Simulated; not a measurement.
# Al, r2SCAN: a self-consistent calculation at fixed positions

Program: an electronic-structure code (development build), plane waves with its own PAW datasets. The system is an isolated atom, molecule or cluster in a periodic box.

## Input

Lengths are in Å, energies in eV and positions fractional. Keys for the starting density, mixing and convergence are left out.

```yaml
crystal:
  lattice:
    - [9.495251, 0.0, 0.0]
    - [0.0, 10.525679, 0.0]
    - [0.0, 0.0, 9.981004]
  atoms:
    - { symbol: Al, position: [0.303953, 0.624604, 0.173886] }
kpoints:
  mp_grid: { grid: [1, 1, 1], shift: [0.0, 0.0, 0.0] }
magnetization:
  spin_polarized: false
scf:
  occupations: { method: fermi_dirac }
  lower_state_search: "off"
hamiltonian:
  pseudopotentials: { kind: paw }
  xc: r2scan
basis:
  ecutwfc: 500
```

## Result

- Free energy: -536.5517 eV per cell, -536.5517 eV per atom (its zero depends on the PAW datasets)
- Energy extrapolated to zero smearing: -536.4166 eV per cell
- Valence electrons: 3
- k-points at the start of the run: 1
- Spin: not polarised

Electrons near each atom are the smooth valence density's integral over a sphere (radii in Å: Al 1.40). The spheres may overlap, only waves up to 11 Å⁻¹ are summed, and the values aren't ionic charges.

| Atom | Electrons |
|---|---|
| Al 1 | 1.52 |

Long-wave Fourier components of the smooth valence density, as its integral over the cell times exp(-iG·r), in electrons:

| h k l | d, Å | Re | Im |
|---|---|---|---|
| 0 1 0 | 10.526 | -1.81 | 1.80 |
| 0 0 1 | 9.981 | 1.16 | -2.23 |
| 1 0 0 | 9.495 | -0.82 | -2.33 |
| 0 1 1 | 7.242 | 0.65 | 2.05 |
| 0 1 -1 | 7.242 | -2.05 | -0.66 |
| 1 1 0 | 7.050 | 1.91 | 0.92 |
| 1 -1 0 | 7.050 | -0.91 | 1.91 |
| 1 0 1 | 6.880 | -2.06 | -0.29 |
| 1 0 -1 | 6.880 | 1.42 | -1.52 |
| 1 1 1 | 5.759 | 1.43 | -1.07 |
| 1 1 -1 | 5.759 | 0.05 | 1.79 |
| 1 -1 1 | 5.759 | 1.08 | 1.42 |
| 1 -1 -1 | 5.759 | -1.79 | 0.06 |
| 0 2 0 | 5.263 | 0.01 | -1.60 |

This state isn't known to be the ground state.
